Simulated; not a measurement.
# Cd2Pd2, PBE: a self-consistent calculation at fixed positions

Program: an electronic-structure code (development build), plane waves with its own PAW datasets. The cell is strained, with displaced atoms. It was generated, and needn't be a real material.

## Input

Lengths are in Å, energies in eV and positions fractional. Keys for the starting density, mixing and convergence are left out.

```yaml
crystal:
  lattice:
    - [2.983996, 0.001385, -3.570439]
    - [0.001217, 2.971688, -0.00014]
    - [2.977723, 0.001049, 3.565208]
  atoms:
    - { symbol: Cd, position: [0.008323, 0.988052, 0.998151] }
    - { symbol: Cd, position: [0.486695, 0.999582, 0.477688] }
    - { symbol: Pd, position: [0.009882, 0.494572, 0.510958] }
    - { symbol: Pd, position: [0.495609, 0.493871, 0.998779] }
kpoints:
  mp_grid: { grid: [4, 6, 4], shift: [0.0, 0.5, 0.0] }
magnetization:
  spin_polarized: false
scf:
  occupations: { method: fermi_dirac, width: 0.0216 }
  lower_state_search: "off"
hamiltonian:
  pseudopotentials: { kind: paw }
  xc: pbe
basis:
  ecutwfc: 420
```

## Result

- Free energy: -30455.9110 eV per cell, -7613.9778 eV per atom (its zero depends on the PAW datasets)
- Energy extrapolated to zero smearing: -30455.9110 eV per cell
- Valence electrons: 76
- k-points at the start of the run: 48
- Spin: not polarised

Electrons near each atom are the smooth valence density's integral over a sphere (radii in Å: Cd 1.40, Pd 1.40). The spheres may overlap, only waves up to 11 Å⁻¹ are summed, and the values aren't ionic charges.

| Atom | Electrons |
|---|---|
| Cd 1 | 19.01 |
| Cd 2 | 19.01 |
| Pd 3 | 17.41 |
| Pd 4 | 17.41 |

Long-wave Fourier components of the smooth valence density, as its integral over the cell times exp(-iG·r), in electrons:

| h k l | d, Å | Re | Im |
|---|---|---|---|
| 1 0 0 | 4.579 | 0.01 | -3.59 |
| 0 0 1 | 4.571 | 0.20 | -0.99 |
| 1 0 -1 | 3.568 | 3.44 | -2.16 |
| 1 0 1 | 2.981 | 3.34 | 3.55 |
| 0 1 0 | 2.972 | 3.56 | 0.20 |
| 1 1 0 | 2.494 | 0.02 | 0.19 |
| 0 1 1 | 2.492 | 0.08 | -1.44 |
| 1 -1 0 | 2.492 | -0.01 | -1.58 |
| 0 1 -1 | 2.491 | 0.04 | 3.04 |
| 2 0 0 | 2.289 | 38.9 | 0.06 |
| 0 0 2 | 2.286 | 38.7 | 2.12 |
| 1 1 -1 | 2.284 | 39.1 | 0.42 |
| 1 -1 -1 | 2.283 | 39.0 | -2.52 |
| 2 0 -1 | 2.211 | -0.06 | -0.59 |

This state isn't known to be the ground state.
